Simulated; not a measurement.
# WOCl4, r2SCAN: a self-consistent calculation at fixed positions

Program: an electronic-structure code (development build), plane waves with its own PAW datasets. The cell matches entry 1537407 of the Crystallography Open Database, at 0.973 times its volume per atom.

## Input

Lengths are in Å, energies in eV and positions fractional. Keys for the starting density, mixing and convergence are left out.

```yaml
crystal:
  lattice:
    - [0.0, 0.0, 3.958819]
    - [4.2016, -4.2016, 1.979409]
    - [4.2016, 4.2016, -1.979409]
  atoms:
    - { symbol: W, position: [0.0, 0.0, 0.0] }
    - { symbol: O, position: [0.545, 0.0, 0.0] }
    - { symbol: Cl, position: [0.3373, 0.8085, 0.3253] }
    - { symbol: Cl, position: [0.1458, 0.6747, 0.8085] }
    - { symbol: Cl, position: [0.8205, 0.1915, 0.6747] }
    - { symbol: Cl, position: [0.012, 0.3253, 0.1915] }
kpoints:
  mp_grid: { grid: [5, 3, 3], shift: [0.5, 0.5, 0.5] }
magnetization:
  spin_polarized: false
scf:
  occupations: { method: fermi_dirac }
  lower_state_search: "off"
hamiltonian:
  pseudopotentials: { kind: paw }
  xc: r2scan
basis:
  ecutwfc: 500
```

## Result

- Free energy: -15305.5442 eV per cell, -2550.9240 eV per atom (its zero depends on the PAW datasets)
- Energy extrapolated to zero smearing: -15305.5442 eV per cell
- Valence electrons: 48
- k-points at the start of the run: 23
- Spin: not polarised

Electrons near each atom are the smooth valence density's integral over a sphere (radii in Å: W 1.40, O 0.95, Cl 1.28). The spheres may overlap, only waves up to 11 Å⁻¹ are summed, and the values aren't ionic charges.

| Atom | Electrons |
|---|---|
| W 1 | 12.91 |
| O 2 | 5.76 |
| Cl 3 | 6.26 |
| Cl 4 | 6.26 |
| Cl 5 | 6.26 |
| Cl 6 | 6.26 |

Long-wave Fourier components of the smooth valence density, as its integral over the cell times exp(-iG·r), in electrons:

| h k l | d, Å | Re | Im |
|---|---|---|---|
| 0 0 1 | 5.942 | 15.8 | 0.00 |
| 0 1 0 | 5.942 | 15.8 | 0.00 |
| 0 1 -1 | 4.202 | 11.3 | 0.00 |
| 0 1 1 | 4.202 | 11.3 | 0.00 |
| 1 0 -1 | 3.581 | 10.3 | -2.12 |
| 1 0 0 | 3.581 | 10.3 | -2.12 |
| 1 1 0 | 3.581 | 10.3 | -2.12 |
| 1 1 -1 | 3.581 | 10.3 | -2.12 |
| 0 0 2 | 2.971 | 2.22 | 0.00 |
| 0 2 0 | 2.971 | 2.22 | 0.00 |
| 1 1 -2 | 2.725 | 1.49 | 1.69 |
| 1 0 1 | 2.725 | 1.49 | 1.69 |
| 1 0 -2 | 2.725 | -6.62 | 6.04 |
| 1 1 1 | 2.725 | -6.62 | 6.04 |

This state isn't known to be the ground state.
